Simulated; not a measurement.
# FeO2, HSE06: a self-consistent calculation at fixed positions

Program: an electronic-structure code (development build), plane waves with its own PAW datasets. The cell is a known structure type with other elements put in, at an estimated volume. It was generated, and needn't be a real material.

## Input

Lengths are in Å, energies in eV and positions fractional. Keys for the starting density, mixing and convergence are left out.

```yaml
crystal:
  lattice:
    - [0.0, 2.301245, 2.301245]
    - [2.301245, 0.0, 2.301245]
    - [2.301245, 2.301245, 0.0]
  atoms:
    - { symbol: Fe, position: [0.0, 0.0, 0.0] }
    - { symbol: O, position: [0.25, 0.25, 0.25] }
    - { symbol: O, position: [0.75, 0.75, 0.75] }
kpoints:
  mp_grid: { grid: [4, 4, 4], shift: [0, 0, 0] }
magnetization:
  spin_polarized: false
scf:
  occupations: { method: fermi_dirac }
hamiltonian:
  pseudopotentials: { kind: paw }
  xc: hse06
basis:
  ecutwfc: 420
```

## Result

The hybrid ran on the mesh above. Its free energy and density were then corrected to a 7×7×7 mesh, by adding the change that a PBE run showed between the two meshes.

- Free energy: -5610.1135 eV per cell, -1870.0378 eV per atom (its zero depends on the PAW datasets)
- Valence electrons: 28
- k-points at the start of the run: 8
- Spin: not polarised

Electrons near each atom are the smooth valence density's integral over a sphere (radii in Å: Fe 1.40, O 0.95). The spheres may overlap, only waves up to 11 Å⁻¹ are summed, and the values aren't ionic charges.

| Atom | Electrons |
|---|---|
| Fe 1 | 16.63 |
| O 2 | 5.71 |
| O 3 | 5.71 |

Long-wave Fourier components of the smooth valence density, as the integral over the cell of the density times exp(-iG·r), in electrons:

| h k l | d, Å | Re | Im |
|---|---|---|---|
| 0 0 1 | 2.657 | 10.5 | 0.00 |
| 0 1 0 | 2.657 | 10.5 | 0.00 |
| 1 0 0 | 2.657 | 10.5 | 0.00 |
| 1 1 1 | 2.657 | 10.5 | 0.00 |
| 0 1 1 | 2.301 | 2.30 | 0.00 |
| 1 0 1 | 2.301 | 2.30 | 0.00 |
| 1 1 0 | 2.301 | 2.30 | 0.00 |
| 0 1 -1 | 1.627 | 10.8 | 0.00 |
| 1 0 -1 | 1.627 | 10.8 | 0.00 |
| 1 1 2 | 1.627 | 10.8 | 0.00 |
| 1 -1 0 | 1.627 | 10.8 | 0.00 |
| 1 2 1 | 1.627 | 10.8 | 0.00 |
| 2 1 1 | 1.627 | 10.8 | 0.00 |
| 0 1 2 | 1.388 | 5.18 | 0.00 |

This state isn't known to be the ground state. Spin polarisation was switched off, and a magnetic state may lie much lower.
